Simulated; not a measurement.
# La4Cu4S8, r2SCAN: a self-consistent calculation at fixed positions

Program: an electronic-structure code (development build), plane waves with its own PAW datasets. The cell is a known structure type with other elements put in, then strained and with its atoms displaced. It was generated, and needn't be a real material.

## Input

Lengths are in Å, energies in eV and positions fractional. Keys for the starting density, mixing and convergence are left out.

```yaml
crystal:
  lattice:
    - [6.71802, 0.027028, 0.011711]
    - [0.02978, 7.411408, 0.013109]
    - [-1.050533, 0.008043, 6.883486]
  atoms:
    - { symbol: La, position: [0.81108, 0.057749, 0.183949] }
    - { symbol: La, position: [0.183711, 0.549835, 0.302972] }
    - { symbol: La, position: [0.190523, 0.957404, 0.798433] }
    - { symbol: La, position: [0.806977, 0.458626, 0.697238] }
    - { symbol: Cu, position: [0.415453, 0.156527, 0.438528] }
    - { symbol: Cu, position: [0.582469, 0.658524, 0.05858] }
    - { symbol: Cu, position: [0.598901, 0.850548, 0.568788] }
    - { symbol: Cu, position: [0.41683, 0.330847, 0.943983] }
    - { symbol: S, position: [0.406565, 0.621346, 0.704546] }
    - { symbol: S, position: [0.583072, 0.12002, 0.78342] }
    - { symbol: S, position: [0.5731, 0.381516, 0.28338] }
    - { symbol: S, position: [0.419332, 0.8831, 0.215896] }
    - { symbol: S, position: [0.083636, 0.22363, 0.4976] }
    - { symbol: S, position: [0.913146, 0.722259, 0.995688] }
    - { symbol: S, position: [0.92183, 0.761882, 0.499071] }
    - { symbol: S, position: [0.082569, 0.270555, 0.993758] }
kpoints:
  mp_grid: { grid: [3, 3, 3], shift: [0.0, 0.0, 0.0] }
magnetization:
  spin_polarized: false
scf:
  occupations: { method: fermi_dirac }
  lower_state_search: "off"
hamiltonian:
  pseudopotentials: { kind: paw }
  xc: r2scan
total_charge: -1
basis:
  ecutwfc: 500
```

## Result

- Free energy: -58845.6179 eV per cell, -3677.8511 eV per atom (its zero depends on the PAW datasets)
- Energy extrapolated to zero smearing: -58845.5237 eV per cell
- Valence electrons: 169
- k-points at the start of the run: 14
- Spin: not polarised

Electrons near each atom are the smooth valence density's integral over a sphere (radii in Å: La 1.40, Cu 1.40, S 1.32). The spheres may overlap, only waves up to 11 Å⁻¹ are summed, and the values aren't ionic charges.

| Atom | Electrons |
|---|---|
| La 1 | 8.17 |
| La 2 | 8.19 |
| La 3 | 8.19 |
| La 4 | 8.20 |
| Cu 5 | 18.58 |
| Cu 6 | 18.50 |
| Cu 7 | 18.51 |
| Cu 8 | 18.57 |
| S 9 | 5.41 |
| S 10 | 5.48 |
| S 11 | 5.46 |
| S 12 | 5.43 |
| S 13 | 5.48 |
| S 14 | 5.48 |
| S 15 | 5.49 |
| S 16 | 5.50 |

Long-wave Fourier components of the smooth valence density, as its integral over the cell times exp(-iG·r), in electrons:

| h k l | d, Å | Re | Im |
|---|---|---|---|
| 0 1 0 | 7.411 | 1.62 | -1.40 |
| 0 0 1 | 6.885 | 0.74 | 0.97 |
| 1 0 0 | 6.643 | -48.0 | 0.89 |
| 1 0 -1 | 5.182 | 0.28 | -0.13 |
| 0 1 1 | 5.053 | -25.6 | 0.59 |
| 0 1 -1 | 5.035 | -23.3 | -2.39 |
| 1 1 0 | 4.968 | -26.3 | 1.86 |
| 1 -1 0 | 4.926 | 23.1 | -1.56 |
| 1 0 1 | 4.460 | -2.70 | 0.21 |
| 1 1 -1 | 4.255 | 18.9 | -0.05 |
| 1 -1 -1 | 4.239 | 18.9 | -0.28 |
| 1 1 1 | 3.835 | 33.3 | -3.24 |
| 1 -1 1 | 3.808 | 32.1 | 0.40 |
| 0 2 0 | 3.706 | -20.9 | -2.85 |

This state isn't known to be the ground state.
